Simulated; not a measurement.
# Rh3TmB, PBE: a self-consistent calculation at fixed positions

Program: an electronic-structure code (development build), plane waves with its own PAW datasets. The cell is a known structure type with other elements put in, then strained and with its atoms displaced. It was generated, and needn't be a real material.

## Input

Lengths are in Å, energies in eV and positions fractional. Keys for the starting density, mixing and convergence are left out.

```yaml
crystal:
  lattice:
    - [4.063398, 0.027827, -0.033724]
    - [0.027827, 4.105994, 0.013365]
    - [-0.033724, 0.013365, 4.029072]
  atoms:
    - { symbol: Rh, position: [0.994298, 0.502375, 0.493861] }
    - { symbol: Rh, position: [0.495378, 0.99718, 0.498435] }
    - { symbol: Rh, position: [0.497314, 0.500278, 0.995548] }
    - { symbol: Tm, position: [0.99601, 0.999277, 0.997821] }
    - { symbol: B, position: [0.495387, 0.503631, 0.506925] }
kpoints:
  mp_grid: { grid: [5, 5, 5], shift: [0.5, 0.0, 0.5] }
magnetization:
  spin_polarized: false
scf:
  occupations: { method: methfessel_paxton, width: 0.0165 }
  lower_state_search: "off"
hamiltonian:
  pseudopotentials: { kind: paw }
  xc: pbe
basis:
  ecutwfc: 420
```

## Result

- Free energy: -32278.2193 eV per cell, -6455.6439 eV per atom (its zero depends on the PAW datasets)
- Energy extrapolated to zero smearing: -32278.2191 eV per cell
- Valence electrons: 77
- k-points at the start of the run: 63
- Spin: not polarised

Electrons near each atom are the smooth valence density's integral over a sphere (radii in Å: Rh 1.40, Tm 1.40, B 1.15). The spheres may overlap, only waves up to 11 Å⁻¹ are summed, and the values aren't ionic charges.

| Atom | Electrons |
|---|---|
| Rh 1 | 16.63 |
| Rh 2 | 16.59 |
| Rh 3 | 16.66 |
| Tm 4 | 21.12 |
| B 5 | 3.79 |

Long-wave Fourier components of the smooth valence density, as its integral over the cell times exp(-iG·r), in electrons:

| h k l | d, Å | Re | Im |
|---|---|---|---|
| 0 1 0 | 4.106 | 3.25 | 0.59 |
| 1 0 0 | 4.063 | 3.26 | 0.27 |
| 0 0 1 | 4.029 | 3.28 | 0.08 |
| 1 1 0 | 2.908 | 6.33 | -0.09 |
| 0 1 1 | 2.885 | 6.31 | -0.14 |
| 1 0 -1 | 2.885 | 6.30 | 0.62 |
| 1 -1 0 | 2.868 | 6.30 | -0.06 |
| 0 1 -1 | 2.866 | 6.28 | -0.43 |
| 1 0 1 | 2.837 | 6.28 | -0.26 |
| 1 1 -1 | 2.366 | 37.7 | 0.22 |
| 1 -1 -1 | 2.355 | 37.5 | 0.03 |
| 1 1 1 | 2.350 | 37.3 | 1.95 |
| 1 -1 1 | 2.318 | 36.8 | 1.73 |
| 0 2 0 | 2.053 | 33.2 | 0.10 |

This state isn't known to be the ground state.
